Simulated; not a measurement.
# MoLuSr2O6, PBE +U: a self-consistent calculation at fixed positions

Program: an electronic-structure code (development build), plane waves with its own PAW datasets. The cell is a known structure type with other elements put in, at an estimated volume. It was generated, and needn't be a real material.

## Input

Lengths are in Å, energies in eV and positions fractional. Keys for the starting density, mixing and convergence are left out.

```yaml
crystal:
  lattice:
    - [0.0, 4.15100414, 4.15100414]
    - [4.15100414, 0.0, 4.15100414]
    - [4.15100414, 4.15100414, 0.0]
  atoms:
    - { symbol: Mo, position: [0.0, 0.0, 0.0], spin: 2.0 }
    - { symbol: Lu, position: [0.5, 0.5, 0.5] }
    - { symbol: Sr, position: [0.25, 0.25, 0.25] }
    - { symbol: Sr, position: [0.75, 0.75, 0.75] }
    - { symbol: O, position: [0.764996122, 0.235003878, 0.235003878] }
    - { symbol: O, position: [0.235003878, 0.764996122, 0.764996122] }
    - { symbol: O, position: [0.235003878, 0.764996122, 0.235003878] }
    - { symbol: O, position: [0.764996122, 0.235003878, 0.764996122] }
    - { symbol: O, position: [0.235003878, 0.235003878, 0.764996122] }
    - { symbol: O, position: [0.764996122, 0.764996122, 0.235003878] }
kpoints:
  mp_grid: { grid: [4, 4, 4], shift: [0.0, 0.0, 0.0] }
magnetization:
  spin_polarized: true
scf:
  occupations: { method: fermi_dirac, width: 0.021 }
hamiltonian:
  pseudopotentials: { kind: paw }
  xc: pbe
  hubbard:
    sites: [{ species: Mo, l: d, u_eff: 3.11 }]
    projectors: all-electron-ortho-atomic
basis:
  ecutwfc: 420
```

## Result

- Free energy: -30190.7421 eV per cell, -3019.0742 eV per atom (its zero depends on the PAW datasets)
- Energy extrapolated to zero smearing: -30190.7421 eV per cell
- Valence electrons: 95
- k-points at the start of the run: 36 (the crystal's symmetry wasn't imposed)
- Spin: collinear
- Total spin moment of the cell: about 1.0 μB

Electrons near each atom are the smooth valence density's integral over a sphere (radii in Å: Mo 1.40, Lu 1.40, Sr 1.40, O 0.95). The spheres may overlap, only waves up to 11 Å⁻¹ are summed, and the values aren't ionic charges. The spin moments are the program's own, from other spheres that don't overlap.

| Atom | Electrons | Spin moment, μB |
|---|---|---|
| Mo 1 | 13.51 | 0.53 |
| Lu 2 | 23.25 | 0.01 |
| Sr 3 | 7.95 | 0.01 |
| Sr 4 | 7.95 | 0.01 |
| O 5 | 5.73 | 0.00 |
| O 6 | 5.73 | 0.00 |
| O 7 | 5.73 | 0.00 |
| O 8 | 5.73 | 0.00 |
| O 9 | 5.73 | 0.00 |
| O 10 | 5.73 | 0.00 |

Eigenvalues of the Hubbard occupation matrices (spin up; spin down):

- Mo 1 4d: 0.37 0.37 0.40 0.40 0.94; 0.26 0.30 0.30 0.38 0.38

Long-wave Fourier components of the smooth valence density, as its integral over the cell times exp(-iG·r), in electrons:

| h k l | d, Å | Re | Im |
|---|---|---|---|
| 0 0 1 | 4.793 | -7.38 | 0.00 |
| 0 1 0 | 4.793 | -7.38 | 0.00 |
| 1 0 0 | 4.793 | -7.38 | 0.00 |
| 1 1 1 | 4.793 | -7.40 | 0.00 |
| 0 1 1 | 4.151 | 27.9 | 0.00 |
| 1 0 1 | 4.151 | 27.9 | 0.00 |
| 1 1 0 | 4.151 | 27.9 | 0.00 |
| 1 2 1 | 2.935 | 24.6 | 0.00 |
| 2 1 1 | 2.935 | 24.6 | 0.00 |
| 0 1 -1 | 2.935 | 24.8 | 0.00 |
| 1 0 -1 | 2.935 | 24.8 | 0.00 |
| 1 1 2 | 2.935 | 24.6 | 0.00 |
| 1 -1 0 | 2.935 | 24.8 | 0.00 |
| 0 1 2 | 2.503 | -9.94 | 0.00 |

This state isn't known to be the ground state.
